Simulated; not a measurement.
# Cr3Si6, PBE: a self-consistent calculation at fixed positions

Program: an electronic-structure code (development build), plane waves with its own PAW datasets. The cell is strained, with displaced atoms. It was generated, and needn't be a real material.

## Input

Lengths are in Å, energies in eV and positions fractional. Keys for the starting density, mixing and convergence are left out.

```yaml
crystal:
  lattice:
    - [2.201689, 3.744636, 0.017925]
    - [-2.104171, 3.688334, 0.057405]
    - [-0.056702, 0.062464, 6.307438]
  atoms:
    - { symbol: Cr, position: [0.507951, 0.011723, 0.825212] }
    - { symbol: Cr, position: [0.991407, 0.458251, 0.187944] }
    - { symbol: Cr, position: [0.461105, 0.465493, 0.494305] }
    - { symbol: Si, position: [0.174369, 0.692271, 0.786007] }
    - { symbol: Si, position: [0.323552, 0.848826, 0.165353] }
    - { symbol: Si, position: [0.155317, 0.175105, 0.472407] }
    - { symbol: Si, position: [0.775071, 0.334377, 0.845699] }
    - { symbol: Si, position: [0.697354, 0.146097, 0.214822] }
    - { symbol: Si, position: [0.822526, 0.804455, 0.47956] }
kpoints:
  mp_grid: { grid: [5, 5, 3], shift: [0.5, 0.5, 0.0] }
magnetization:
  spin_polarized: false
scf:
  occupations: { method: fermi_dirac }
  lower_state_search: "off"
hamiltonian:
  pseudopotentials: { kind: paw }
  xc: pbe
basis:
  ecutwfc: 420
```

## Result

- Free energy: -13946.8956 eV per cell, -1549.6551 eV per atom (its zero depends on the PAW datasets)
- Energy extrapolated to zero smearing: -13946.8721 eV per cell
- Valence electrons: 66
- k-points at the start of the run: 38
- Spin: not polarised

Electrons near each atom are the smooth valence density's integral over a sphere (radii in Å: Cr 1.40, Si 1.40). The spheres may overlap, only waves up to 11 Å⁻¹ are summed, and the values aren't ionic charges.

| Atom | Electrons |
|---|---|
| Cr 1 | 14.10 |
| Cr 2 | 14.54 |
| Cr 3 | 14.62 |
| Si 4 | 4.17 |
| Si 5 | 4.14 |
| Si 6 | 4.59 |
| Si 7 | 4.05 |
| Si 8 | 4.53 |
| Si 9 | 4.54 |

Long-wave Fourier components of the smooth valence density, as the integral over the cell of the density times exp(-iG·r), in electrons:

| h k l | d, Å | Re | Im |
|---|---|---|---|
| 0 0 1 | 6.306 | -3.50 | -1.94 |
| 1 0 0 | 3.768 | -8.88 | -1.09 |
| 1 1 0 | 3.715 | -8.95 | 2.67 |
| 0 1 0 | 3.682 | -8.14 | -5.70 |
| 1 0 -1 | 3.243 | 7.24 | 19.2 |
| 1 1 1 | 3.230 | -18.3 | -5.14 |
| 1 0 1 | 3.226 | 7.64 | -13.3 |
| 0 1 1 | 3.216 | 7.37 | 16.1 |
| 1 1 -1 | 3.173 | -9.95 | -5.83 |
| 0 0 2 | 3.153 | -3.94 | 2.69 |
| 0 1 -1 | 3.144 | 11.8 | -14.6 |
| 1 1 2 | 2.428 | 13.1 | 3.82 |
| 0 1 2 | 2.426 | -7.25 | 10.9 |
| 1 0 -2 | 2.425 | -8.04 | 9.69 |

This state isn't known to be the ground state. Spin polarisation was switched off, and a magnetic state may lie much lower.
